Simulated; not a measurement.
# Ag2Cd4Ga2S8, r2SCAN: a self-consistent calculation at fixed positions

Program: an electronic-structure code (development build), plane waves with its own PAW datasets. The cell is a known structure type with other elements put in, at an estimated volume, with no exact symmetry. It was generated, and needn't be a real material.

## Input

Lengths are in Å, energies in eV and positions fractional. Keys for the starting density, mixing and convergence are left out.

```yaml
crystal:
  lattice:
    - [8.01469837, -0.01210705, 0.0578011]
    - [-0.01032216, 7.11441472, -0.10013755]
    - [0.04687861, -0.09525954, 6.61637463]
  atoms:
    - { symbol: Ag, position: [0.983452, 0.346821, 0.521319] }
    - { symbol: Ag, position: [0.506469, 0.666305, 0.000975] }
    - { symbol: Cd, position: [0.247806, 0.826678, 0.51398] }
    - { symbol: Cd, position: [0.242547, 0.170392, 0.018203] }
    - { symbol: Cd, position: [0.751877, 0.813836, 0.504113] }
    - { symbol: Cd, position: [0.757701, 0.178661, 0.001865] }
    - { symbol: Ga, position: [0.502599, 0.326067, 0.519939] }
    - { symbol: Ga, position: [0.000811, 0.683271, 0.014912] }
    - { symbol: S, position: [0.279122, 0.165197, 0.399958] }
    - { symbol: S, position: [0.224696, 0.823737, 0.893338] }
    - { symbol: S, position: [0.739583, 0.150766, 0.408198] }
    - { symbol: S, position: [0.750156, 0.832327, 0.896305] }
    - { symbol: S, position: [0.997884, 0.67801, 0.362309] }
    - { symbol: S, position: [0.499339, 0.315425, 0.872767] }
    - { symbol: S, position: [0.51668, 0.642542, 0.396602] }
    - { symbol: S, position: [0.998496, 0.35287, 0.899199] }
kpoints:
  mp_grid: { grid: [3, 3, 3], shift: [0.0, 0.0, 0.0] }
magnetization:
  spin_polarized: false
scf:
  occupations: { method: methfessel_paxton, width: 0.0295 }
  lower_state_search: "off"
hamiltonian:
  pseudopotentials: { kind: paw }
  xc: r2scan
basis:
  ecutwfc: 500
```

## Result

- Free energy: -63118.3081 eV per cell, -3944.8943 eV per atom (its zero depends on the PAW datasets)
- Energy extrapolated to zero smearing: -63118.3081 eV per cell
- Valence electrons: 192
- k-points at the start of the run: 14
- Spin: not polarised

Electrons near each atom are the smooth valence density's integral over a sphere (radii in Å: Ag 1.40, Cd 1.40, Ga 1.40, S 1.32). The spheres may overlap, only waves up to 11 Å⁻¹ are summed, and the values aren't ionic charges.

| Atom | Electrons |
|---|---|
| Ag 1 | 18.03 |
| Ag 2 | 18.06 |
| Cd 3 | 18.72 |
| Cd 4 | 18.74 |
| Cd 5 | 18.91 |
| Cd 6 | 18.78 |
| Ga 7 | 12.10 |
| Ga 8 | 12.14 |
| S 9 | 5.39 |
| S 10 | 5.44 |
| S 11 | 5.38 |
| S 12 | 5.41 |
| S 13 | 5.49 |
| S 14 | 5.43 |
| S 15 | 5.41 |
| S 16 | 5.44 |

Long-wave Fourier components of the smooth valence density, as the integral over the cell of the density times exp(-iG·r), in electrons:

| h k l | d, Å | Re | Im |
|---|---|---|---|
| 1 0 0 | 8.014 | 1.69 | 3.57 |
| 0 1 0 | 7.112 | 3.14 | 1.84 |
| 0 0 1 | 6.614 | 0.07 | 2.53 |
| 1 -1 0 | 5.327 | -0.25 | 2.74 |
| 1 1 0 | 5.312 | 0.36 | -8.95 |
| 1 0 1 | 5.137 | -7.26 | -2.10 |
| 1 0 -1 | 5.066 | -5.75 | -1.28 |
| 0 1 -1 | 4.913 | 0.36 | -10.9 |
| 0 1 1 | 4.776 | 3.45 | -13.7 |
| 1 -1 1 | 4.212 | 5.46 | 0.39 |
| 1 1 -1 | 4.166 | 5.10 | -4.03 |
| 1 1 1 | 4.118 | 7.26 | 1.70 |
| 1 -1 -1 | 4.088 | 8.97 | 6.63 |
| 2 0 0 | 4.007 | -12.2 | 0.50 |

This state isn't known to be the ground state.
